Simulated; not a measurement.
# F4V2, a composed functional: a self-consistent calculation at fixed positions

Program: an electronic-structure code (development build), plane waves with its own PAW datasets. The cell is strained, with displaced atoms. It was generated, and needn't be a real material.

## Input

Lengths are in Å, energies in eV and positions fractional. Keys for the starting density, mixing and convergence are left out.

```yaml
crystal:
  lattice:
    - [4.858194, 0.0191, -0.075405]
    - [0.0191, 4.769959, 0.065613]
    - [-0.050788, 0.044193, 3.211405]
  atoms:
    - { symbol: F, position: [0.294364, 0.29648, 0.060148], spin: 0.0 }
    - { symbol: F, position: [0.170707, 0.787984, 0.52287], spin: 0.0 }
    - { symbol: F, position: [0.698482, 0.713256, 0.03748], spin: 0.0 }
    - { symbol: F, position: [0.784248, 0.200587, 0.451874], spin: 0.0 }
    - { symbol: V, position: [0.989923, 0.004028, 0.001754], spin: 2.0 }
    - { symbol: V, position: [0.476412, 0.485312, 0.503662], spin: -2.0 }
kpoints:
  mp_grid: { grid: [2, 2, 3], shift: [0, 0, 0] }
magnetization:
  spin_polarized: true
scf:
  occupations: { method: gaussian, width: 0.0456 }
hamiltonian:
  pseudopotentials: { kind: paw }
  xc:
    exchange: pbe
    correlation: pbe
    exx: { coeff: 0.48, omega: 0.242 }
basis:
  ecutwfc: 420
```

## Result

The hybrid ran on the mesh above. Its free energy and density were then corrected to a 4×4×6 mesh, by adding the change that a PBE run showed between the two meshes.

- Free energy: -9062.4705 eV per cell, -1510.4118 eV per atom (its zero depends on the PAW datasets)
- Valence electrons: 54
- k-points at the start of the run: 8
- Spin: collinear
- Total spin moment of the cell: about 0.0 μB

Electrons near each atom are the smooth valence density's integral over a sphere (radii in Å: F 0.96, V 1.40). The spheres may overlap, only waves up to 11 Å⁻¹ are summed, and the values aren't ionic charges. The spin moments are the program's own, from other spheres that don't overlap.

| Atom | Electrons | Spin moment, μB |
|---|---|---|
| F 1 | 6.86 | -0.01 |
| F 2 | 6.83 | 0.01 |
| F 3 | 6.82 | 0.01 |
| F 4 | 6.84 | 0.00 |
| V 5 | 12.28 | 2.24 |
| V 6 | 12.27 | -2.16 |

Long-wave Fourier components of the smooth valence density, as its integral over the cell times exp(-iG·r), in electrons:

| h k l | d, Å | Re | Im |
|---|---|---|---|
| 1 0 0 | 4.856 | 0.74 | -0.30 |
| 0 1 0 | 4.769 | 0.21 | -0.96 |
| 1 1 0 | 3.417 | 19.4 | 4.65 |
| 1 -1 0 | 3.388 | 20.2 | 0.92 |
| 0 0 1 | 3.209 | -0.23 | -4.28 |
| 1 0 -1 | 2.717 | 7.56 | 0.78 |
| 0 1 1 | 2.697 | 7.39 | 0.82 |
| 1 0 1 | 2.639 | 10.3 | 2.11 |
| 0 1 -1 | 2.629 | 12.9 | 0.26 |
| 2 0 0 | 2.428 | -1.00 | 0.62 |
| 0 2 0 | 2.384 | -2.34 | 0.88 |
| 1 -1 -1 | 2.380 | 15.1 | 3.67 |
| 1 1 -1 | 2.342 | -16.6 | -4.80 |
| 1 1 1 | 2.337 | -16.0 | -1.30 |

This state isn't known to be the ground state.
